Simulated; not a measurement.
# Pb2Ru3S2, a composed functional: a self-consistent calculation at fixed positions

Program: an electronic-structure code (development build), plane waves with its own PAW datasets. The cell is a known structure type with other elements put in, then strained and with its atoms displaced. It was generated, and needn't be a real material.

## Input

Lengths are in Å, energies in eV and positions fractional. Keys for the starting density, mixing and convergence are left out.

```yaml
crystal:
  lattice:
    - [2.856975, -1.674012, -4.607238]
    - [-0.060975, 3.225848, -4.601379]
    - [2.95156, 1.658213, 4.670746]
  atoms:
    - { symbol: Pb, position: [0.973239, 0.048868, 0.04695] }
    - { symbol: Pb, position: [0.48653, 0.501293, 0.504771] }
    - { symbol: Ru, position: [0.479386, 0.029873, 0.512002] }
    - { symbol: Ru, position: [0.019334, 0.532447, 0.530876] }
    - { symbol: Ru, position: [0.944396, 0.060246, 0.4948] }
    - { symbol: S, position: [0.262006, 0.261345, 0.85801] }
    - { symbol: S, position: [0.729952, 0.674358, 0.127135] }
kpoints:
  mp_grid: { grid: [4, 4, 4], shift: [0.5, 0.5, 0.0] }
magnetization:
  spin_polarized: false
scf:
  occupations: { method: fermi_dirac }
  lower_state_search: "off"
hamiltonian:
  pseudopotentials: { kind: paw }
  xc: { exchange: { pbe: 0.17, b88: 0.83 }, correlation: pbe }
basis:
  ecutwfc: 420
```

## Result

- Free energy: -43371.6397 eV per cell, -6195.9485 eV per atom (its zero depends on the PAW datasets)
- Energy extrapolated to zero smearing: -43371.5226 eV per cell
- Valence electrons: 88
- k-points at the start of the run: 32
- Spin: not polarised

Electrons near each atom are the smooth valence density's integral over a sphere (radii in Å: Pb 1.40, Ru 1.40, S 1.32). The spheres may overlap, only waves up to 11 Å⁻¹ are summed, and the values aren't ionic charges.

| Atom | Electrons |
|---|---|
| Pb 1 | 12.10 |
| Pb 2 | 12.20 |
| Ru 3 | 15.22 |
| Ru 4 | 15.26 |
| Ru 5 | 15.45 |
| S 6 | 5.57 |
| S 7 | 5.37 |

Long-wave Fourier components of the smooth valence density, as its integral over the cell times exp(-iG·r), in electrons:

| h k l | d, Å | Re | Im |
|---|---|---|---|
| 0 0 1 | 4.729 | -33.2 | 0.56 |
| 1 0 0 | 4.692 | 11.1 | 2.03 |
| 1 1 -1 | 4.625 | 9.78 | -0.68 |
| 0 1 0 | 4.591 | 9.16 | -8.00 |
| 0 1 -1 | 4.082 | 1.61 | 5.15 |
| 1 0 -1 | 4.027 | 0.41 | 3.37 |
| 1 1 0 | 3.996 | 0.94 | 1.99 |
| 1 0 1 | 2.904 | 9.33 | -0.36 |
| 1 1 -2 | 2.883 | 6.46 | 2.06 |
| 1 -1 0 | 2.850 | 6.72 | 5.58 |
| 2 1 -1 | 2.837 | 8.86 | -1.78 |
| 0 1 1 | 2.836 | 6.23 | -1.52 |
| 1 2 -1 | 2.809 | 10.1 | 6.75 |
| 0 1 -2 | 2.484 | 3.63 | -4.06 |

This state isn't known to be the ground state.
